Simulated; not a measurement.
# C4OsSb, RPBE: a self-consistent calculation at fixed positions

Program: an electronic-structure code (development build), plane waves with its own PAW datasets. The cell is a crystal's, with a point defect. It was generated, and needn't be a real material.

## Input

Lengths are in Å, energies in eV and positions fractional. Keys for the starting density, mixing and convergence are left out.

```yaml
crystal:
  lattice:
    - [3.104663, 3.248497, 0.050247]
    - [3.42252, -3.551198, 0.07045]
    - [-0.054191, 0.008638, -2.818857]
  atoms:
    - { symbol: C, position: [0.159996, 0.817222, 0.5168] }
    - { symbol: C, position: [0.831899, 0.176499, 0.505784] }
    - { symbol: Os, position: [0.999623, 0.989879, 0.00941] }
    - { symbol: C, position: [0.274333, 0.29017, 0.001958] }
    - { symbol: C, position: [0.726815, 0.69739, 0.989928] }
    - { symbol: Sb, position: [0.417999, 0.504741, 0.493651] }
kpoints:
  mp_grid: { grid: [4, 4, 6], shift: [0.0, 0.5, 0.0] }
magnetization:
  spin_polarized: false
scf:
  occupations: { method: cold, width: 0.0151 }
  lower_state_search: "off"
hamiltonian:
  pseudopotentials: { kind: paw }
  xc: rpbe
basis:
  ecutwfc: 420
```

## Result

- Free energy: -18881.0501 eV per cell, -3146.8417 eV per atom (its zero depends on the PAW datasets)
- Energy extrapolated to zero smearing: -18881.0500 eV per cell
- Valence electrons: 47
- k-points at the start of the run: 48
- Spin: not polarised

Electrons near each atom are the smooth valence density's integral over a sphere (radii in Å: C 1.06, Os 1.40, Sb 1.40). The spheres may overlap, only waves up to 11 Å⁻¹ are summed, and the values aren't ionic charges.

| Atom | Electrons |
|---|---|
| C 1 | 4.49 |
| C 2 | 4.04 |
| Os 3 | 17.02 |
| C 4 | 4.46 |
| C 5 | 3.94 |
| Sb 6 | 14.44 |

Long-wave Fourier components of the smooth valence density, as its integral over the cell times exp(-iG·r), in electrons:

| h k l | d, Å | Re | Im |
|---|---|---|---|
| 0 1 0 | 4.926 | 1.68 | 1.08 |
| 1 0 0 | 4.489 | 4.43 | -5.56 |
| 1 -1 0 | 3.389 | 20.7 | 4.11 |
| 1 1 0 | 3.251 | 18.4 | 5.16 |
| 0 0 1 | 2.817 | 0.23 | -0.42 |
| 0 1 -1 | 2.479 | 12.2 | 0.03 |
| 0 2 0 | 2.463 | 9.10 | 0.28 |
| 0 1 1 | 2.414 | 11.4 | -0.06 |
| 1 0 -1 | 2.412 | 11.0 | 3.56 |
| 1 0 1 | 2.361 | 10.4 | 3.40 |
| 2 0 0 | 2.244 | 5.07 | 5.77 |
| 1 -2 0 | 2.198 | -3.82 | -4.13 |
| 1 -1 1 | 2.170 | 5.09 | -4.39 |
| 1 1 -1 | 2.170 | -5.64 | -2.36 |

This state isn't known to be the ground state.
